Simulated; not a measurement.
# Ag2Y4Ga2S8, r2SCAN: a self-consistent calculation at fixed positions

Program: an electronic-structure code (development build), plane waves with its own PAW datasets. The cell is a known structure type with other elements put in, at an estimated volume, with no exact symmetry. It was generated, and needn't be a real material.

## Input

Lengths are in Å, energies in eV and positions fractional. Keys for the starting density, mixing and convergence are left out.

```yaml
crystal:
  lattice:
    - [8.44550879, -0.08802048, -0.24207083]
    - [-0.07504258, 7.16206868, 0.08086133]
    - [-0.19632706, 0.07692314, 6.86601961]
  atoms:
    - { symbol: Ag, position: [0.970311, 0.358108, 0.461658] }
    - { symbol: Ag, position: [0.504552, 0.64236, 0.015168] }
    - { symbol: "Y", position: [0.24267, 0.805574, 0.536246] }
    - { symbol: "Y", position: [0.233867, 0.184683, 0.981107] }
    - { symbol: "Y", position: [0.78255, 0.815994, 0.518003] }
    - { symbol: "Y", position: [0.760182, 0.170687, 0.056235] }
    - { symbol: Ga, position: [0.513915, 0.315057, 0.500544] }
    - { symbol: Ga, position: [0.987138, 0.647238, 0.987764] }
    - { symbol: S, position: [0.251619, 0.169475, 0.411327] }
    - { symbol: S, position: [0.178352, 0.834326, 0.900118] }
    - { symbol: S, position: [0.734107, 0.212922, 0.374171] }
    - { symbol: S, position: [0.772654, 0.825385, 0.912736] }
    - { symbol: S, position: [0.032147, 0.674453, 0.347552] }
    - { symbol: S, position: [0.483696, 0.337161, 0.86135] }
    - { symbol: S, position: [0.502514, 0.655229, 0.371306] }
    - { symbol: S, position: [0.971948, 0.342024, 0.940689] }
kpoints:
  mp_grid: { grid: [2, 3, 3], shift: [0.5, 0.5, 0.0] }
magnetization:
  spin_polarized: false
scf:
  occupations: { method: gaussian, width: 0.2019 }
  lower_state_search: "off"
hamiltonian:
  pseudopotentials: { kind: paw }
  xc: r2scan
basis:
  ecutwfc: 500
```

## Result

- Free energy: -45489.0574 eV per cell, -2843.0661 eV per atom (its zero depends on the PAW datasets)
- Energy extrapolated to zero smearing: -45489.0132 eV per cell
- Valence electrons: 156
- k-points at the start of the run: 9
- Spin: not polarised

Electrons near each atom are the smooth valence density's integral over a sphere (radii in Å: Ag 1.40, Y 1.40, Ga 1.40, S 1.32). The spheres may overlap, only waves up to 11 Å⁻¹ are summed, and the values aren't ionic charges.

| Atom | Electrons |
|---|---|
| Ag 1 | 18.12 |
| Ag 2 | 18.02 |
| Y 3 | 9.00 |
| Y 4 | 8.91 |
| Y 5 | 8.77 |
| Y 6 | 9.28 |
| Ga 7 | 12.05 |
| Ga 8 | 12.44 |
| S 9 | 5.31 |
| S 10 | 5.53 |
| S 11 | 5.75 |
| S 12 | 5.44 |
| S 13 | 5.59 |
| S 14 | 5.44 |
| S 15 | 5.39 |
| S 16 | 5.66 |

Long-wave Fourier components of the smooth valence density, as its integral over the cell times exp(-iG·r), in electrons:

| h k l | d, Å | Re | Im |
|---|---|---|---|
| 1 0 0 | 8.434 | 6.06 | 5.53 |
| 0 1 0 | 7.160 | -21.0 | -1.23 |
| 0 0 1 | 6.856 | 2.28 | -6.77 |
| 1 -1 0 | 5.513 | -2.36 | -0.84 |
| 1 0 -1 | 5.475 | -11.7 | 1.03 |
| 1 1 0 | 5.405 | 4.39 | -5.45 |
| 1 0 1 | 5.178 | -0.28 | -2.25 |
| 0 1 1 | 5.006 | -7.15 | 21.9 |
| 0 1 -1 | 4.899 | 4.33 | 13.5 |
| 1 -1 -1 | 4.414 | 4.81 | -0.87 |
| 1 1 -1 | 4.287 | 8.33 | 0.19 |
| 2 0 0 | 4.217 | 23.7 | 3.92 |
| 1 1 1 | 4.204 | -2.53 | -3.66 |
| 1 -1 1 | 4.188 | 21.0 | 12.3 |

This state isn't known to be the ground state.
